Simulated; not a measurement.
# Cu2La2Se2O, a composed functional: a self-consistent calculation at fixed positions

Program: an electronic-structure code (development build), plane waves with its own PAW datasets. The cell is a crystal's, with a point defect. It was generated, and needn't be a real material.

## Input

Lengths are in Å, energies in eV and positions fractional. Keys for the starting density, mixing and convergence are left out.

```yaml
crystal:
  lattice:
    - [4.191222, -0.001462, 0.02529]
    - [-0.001462, 4.175968, 0.046139]
    - [0.054704, 0.099803, 8.739447]
  atoms:
    - { symbol: Cu, position: [0.291072, 0.734863, 0.51642] }
    - { symbol: Cu, position: [0.730936, 0.275744, 0.490693] }
    - { symbol: La, position: [0.24821, 0.169063, 0.167518] }
    - { symbol: La, position: [0.755886, 0.74526, 0.861066] }
    - { symbol: Se, position: [0.235169, 0.225004, 0.655668] }
    - { symbol: Se, position: [0.756652, 0.72554, 0.342387] }
    - { symbol: O, position: [0.794883, 0.268811, 0.004266] }
kpoints:
  mp_grid: { grid: [4, 4, 2], shift: [0.5, 0.0, 0.0] }
magnetization:
  spin_polarized: false
scf:
  occupations: { method: fermi_dirac, width: 0.0132 }
  lower_state_search: "off"
hamiltonian:
  pseudopotentials: { kind: paw }
  xc:
    exchange: { pbe: { weight: 1.0, kappa: 1.008, mu: 0.2374 } }
    correlation: pbesol
basis:
  ecutwfc: 420
```

## Result

- Free energy: -37399.4230 eV per cell, -5342.7747 eV per atom (its zero depends on the PAW datasets)
- Energy extrapolated to zero smearing: -37399.4218 eV per cell
- Valence electrons: 98
- k-points at the start of the run: 16
- Spin: not polarised

Electrons near each atom are the smooth valence density's integral over a sphere (radii in Å: Cu 1.40, La 1.40, Se 1.40, O 0.95). The spheres may overlap, only waves up to 11 Å⁻¹ are summed, and the values aren't ionic charges.

| Atom | Electrons |
|---|---|
| Cu 1 | 18.61 |
| Cu 2 | 18.65 |
| La 3 | 8.16 |
| La 4 | 8.18 |
| Se 5 | 15.18 |
| Se 6 | 15.24 |
| O 7 | 5.63 |

Long-wave Fourier components of the smooth valence density, as its integral over the cell times exp(-iG·r), in electrons:

| h k l | d, Å | Re | Im |
|---|---|---|---|
| 0 0 1 | 8.737 | -36.6 | -0.43 |
| 0 0 2 | 4.369 | 23.5 | -1.07 |
| 1 0 0 | 4.191 | -2.62 | 5.33 |
| 0 1 0 | 4.175 | -1.98 | -4.14 |
| 0 1 1 | 3.800 | 13.9 | -2.97 |
| 1 0 1 | 3.797 | 20.8 | 5.52 |
| 1 0 -1 | 3.761 | -7.62 | 4.90 |
| 0 1 -1 | 3.735 | -4.72 | -4.50 |
| 0 1 2 | 3.053 | -28.1 | -8.59 |
| 1 0 2 | 3.043 | -37.0 | 6.12 |
| 1 0 -2 | 3.006 | 27.1 | 5.86 |
| 0 1 -2 | 2.985 | 17.1 | 1.13 |
| 1 -1 0 | 2.959 | -3.40 | -3.17 |
| 1 1 0 | 2.957 | 4.59 | -10.6 |

This state isn't known to be the ground state.
